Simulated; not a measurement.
# Ni4Ta2, PBE +U: a self-consistent calculation at fixed positions

Program: an electronic-structure code (development build), plane waves with its own PAW datasets. The cell matches entry 1523688 of the Crystallography Open Database, at 0.976 times its volume per atom.

## Input

Lengths are in Å, energies in eV and positions fractional. Keys for the starting density, mixing and convergence are left out.

```yaml
crystal:
  lattice:
    - [3.128313, 3.128313, 0.0]
    - [-3.128313, 3.128313, 0.0]
    - [1.564157, 1.564157, -3.92031]
  atoms:
    - { symbol: Ni, position: [0.333, 0.0, 0.334], spin: 2, spin_axis: [0.05434, 0.99157, 0.11765] }
    - { symbol: Ni, position: [0.833, 0.5, 0.334], spin: 2, spin_axis: [0.81859, 0.43515, -0.3749] }
    - { symbol: Ni, position: [0.167, 0.5, 0.666], spin: 2, spin_axis: [0.56461, -0.18543, 0.80426] }
    - { symbol: Ni, position: [0.667, 0.0, 0.666], spin: 2, spin_axis: [0.15018, -0.98235, 0.11149] }
    - { symbol: Ta, position: [0.0, 0.0, 0.0] }
    - { symbol: Ta, position: [0.5, 0.5, 0.0] }
kpoints:
  mp_grid: { grid: [5, 4, 5], shift: [0.0, 0.5, 0.5] }
magnetization:
  noncollinear: true
  spin_orbit: false
scf:
  occupations: { method: fermi_dirac }
hamiltonian:
  pseudopotentials: { kind: paw }
  xc: pbe
  hubbard:
    projectors: all-electron-ortho-atomic
    sites: [{ species: Ni, l: d, u: 5.21, j: 0.65 }]
basis:
  ecutwfc: 420
```

## Result

- Free energy: -43216.3026 eV per cell, -7202.7171 eV per atom (its zero depends on the PAW datasets)
- Energy extrapolated to zero smearing: -43216.2490 eV per cell
- Valence electrons: 98
- k-points at the start of the run: 100
- Spin: spinor wavefunctions, with every site's spin moment under 0.01 μB

Electrons near each atom are the smooth valence density's integral over a sphere (radii in Å: Ni 1.38, Ta 1.40). The spheres may overlap, only waves up to 11 Å⁻¹ are summed, and the values aren't ionic charges.

| Atom | Electrons |
|---|---|
| Ni 1 | 18.15 |
| Ni 2 | 18.15 |
| Ni 3 | 18.15 |
| Ni 4 | 18.15 |
| Ta 5 | 11.33 |
| Ta 6 | 11.33 |

Eigenvalues of the Hubbard occupation matrices (spin and orbital together):

- Ni 1 3d: 0.88 0.89 0.89 0.89 0.90 0.90 0.90 0.90 0.90 0.90
- Ni 2 3d: 0.88 0.89 0.89 0.89 0.90 0.90 0.90 0.90 0.90 0.90
- Ni 3 3d: 0.88 0.89 0.89 0.89 0.90 0.90 0.90 0.90 0.90 0.90
- Ni 4 3d: 0.88 0.89 0.89 0.89 0.90 0.90 0.90 0.90 0.90 0.90

Long-wave Fourier components of the smooth valence density, as its integral over the cell times exp(-iG·r), in electrons:

| h k l | d, Å | Re | Im |
|---|---|---|---|
| 0 0 1 | 3.920 | -13.7 | 0.00 |
| 1 1 1 | 2.906 | -14.4 | 0.00 |
| 1 -1 1 | 2.906 | -14.4 | 0.00 |
| 1 1 0 | 2.906 | -14.4 | 0.00 |
| 1 -1 0 | 2.906 | -14.4 | 0.00 |
| 0 2 0 | 2.212 | 53.8 | 0.00 |
| 2 0 1 | 2.212 | 53.8 | 0.00 |
| 1 -1 2 | 2.006 | 48.9 | 0.00 |
| 1 1 2 | 2.006 | 48.9 | 0.00 |
| 1 1 -1 | 2.006 | 48.9 | 0.00 |
| 1 -1 -1 | 2.006 | 48.9 | 0.00 |
| 0 0 2 | 1.960 | -13.9 | 0.00 |
| 2 0 2 | 1.927 | -14.0 | 0.00 |
| 0 2 -1 | 1.927 | -14.0 | 0.00 |

This state isn't known to be the ground state.
